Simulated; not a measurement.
# F12Sc2Pd2, revPBE +U: a self-consistent calculation at fixed positions

Program: an electronic-structure code (development build), plane waves with its own PAW datasets. The cell is a known structure type with other elements put in, then strained and with its atoms displaced. It was generated, and needn't be a real material.

## Input

Lengths are in Å, energies in eV and positions fractional. Keys for the starting density, mixing and convergence are left out.

```yaml
crystal:
  lattice:
    - [2.30182, 4.161895, -0.13657]
    - [-4.922467, 0.070859, 0.080241]
    - [-2.356638, -1.412592, 9.632713]
  atoms:
    - { symbol: F, position: [0.39287, 0.956425, 0.151892] }
    - { symbol: F, position: [0.647332, 0.083487, 0.865348] }
    - { symbol: F, position: [0.011079, 0.457176, 0.36422] }
    - { symbol: F, position: [0.96687, 0.521837, 0.642087] }
    - { symbol: Sc, position: [0.448653, 0.473803, 0.49479] }
    - { symbol: F, position: [0.775281, 0.901158, 0.379413] }
    - { symbol: F, position: [0.240216, 0.107227, 0.661549] }
    - { symbol: Sc, position: [0.986659, 0.951544, 0.989395] }
    - { symbol: F, position: [0.414829, 0.167442, 0.346967] }
    - { symbol: F, position: [0.555107, 0.846154, 0.608489] }
    - { symbol: F, position: [0.941209, 0.233131, 0.134625] }
    - { symbol: F, position: [0.045567, 0.772252, 0.849463] }
    - { symbol: F, position: [0.646694, 0.494565, 0.135702] }
    - { symbol: F, position: [0.303835, 0.430896, 0.873166] }
    - { symbol: Pd, position: [0.7307, 0.246663, 0.254062] }
    - { symbol: Pd, position: [0.292407, 0.804863, 0.760163] }
kpoints:
  mp_grid: { grid: [4, 4, 2], shift: [0.0, 0.5, 0.5] }
magnetization:
  spin_polarized: false
scf:
  occupations: { method: fermi_dirac }
  lower_state_search: "off"
hamiltonian:
  pseudopotentials: { kind: paw }
  xc: revpbe
  hubbard: { projectors: atomic, sites: [{ species: Pd, l: d, u_eff: 3.77 }] }
basis:
  ecutwfc: 420
```

## Result

- Free energy: -27940.3328 eV per cell, -1746.2708 eV per atom (its zero depends on the PAW datasets)
- Energy extrapolated to zero smearing: -27940.2224 eV per cell
- Valence electrons: 142
- k-points at the start of the run: 16
- Spin: not polarised

Electrons near each atom are the smooth valence density's integral over a sphere (radii in Å: F 0.96, Sc 1.40, Pd 1.40). The spheres may overlap, only waves up to 11 Å⁻¹ are summed, and the values aren't ionic charges.

| Atom | Electrons |
|---|---|
| F 1 | 6.81 |
| F 2 | 6.81 |
| F 3 | 7.07 |
| F 4 | 6.75 |
| Sc 5 | 9.35 |
| F 6 | 6.76 |
| F 7 | 6.96 |
| Sc 8 | 9.60 |
| F 9 | 6.80 |
| F 10 | 6.69 |
| F 11 | 6.83 |
| F 12 | 7.12 |
| F 13 | 7.05 |
| F 14 | 6.74 |
| Pd 15 | 21.01 |
| Pd 16 | 20.13 |

Eigenvalues of the Hubbard occupation matrices (for one spin):

- Pd 15 4d: 0.65 0.71 0.98 0.98 0.98
- Pd 16 4d: 0.62 0.77 0.98 0.98 0.99

Long-wave Fourier components of the smooth valence density, as its integral over the cell times exp(-iG·r), in electrons:

| h k l | d, Å | Re | Im |
|---|---|---|---|
| 0 0 1 | 9.556 | 0.31 | 0.09 |
| 0 0 2 | 4.778 | -25.0 | 4.72 |
| 0 1 0 | 4.295 | 10.3 | -5.39 |
| 0 1 1 | 4.151 | -22.7 | 5.11 |
| 1 0 0 | 4.133 | -5.16 | -1.00 |
| 1 -1 -1 | 4.120 | -0.30 | -5.09 |
| 1 0 -1 | 4.057 | -23.3 | -1.26 |
| 1 -1 0 | 3.959 | -22.8 | -3.82 |
| 0 1 -1 | 3.720 | 44.5 | -4.81 |
| 1 -1 -2 | 3.629 | 44.6 | 7.12 |
| 1 0 1 | 3.575 | 43.3 | 2.92 |
| 0 1 2 | 3.455 | -7.13 | 6.68 |
| 1 0 -2 | 3.433 | 1.62 | -1.05 |
| 1 -1 1 | 3.322 | -0.79 | -3.29 |

This state isn't known to be the ground state.
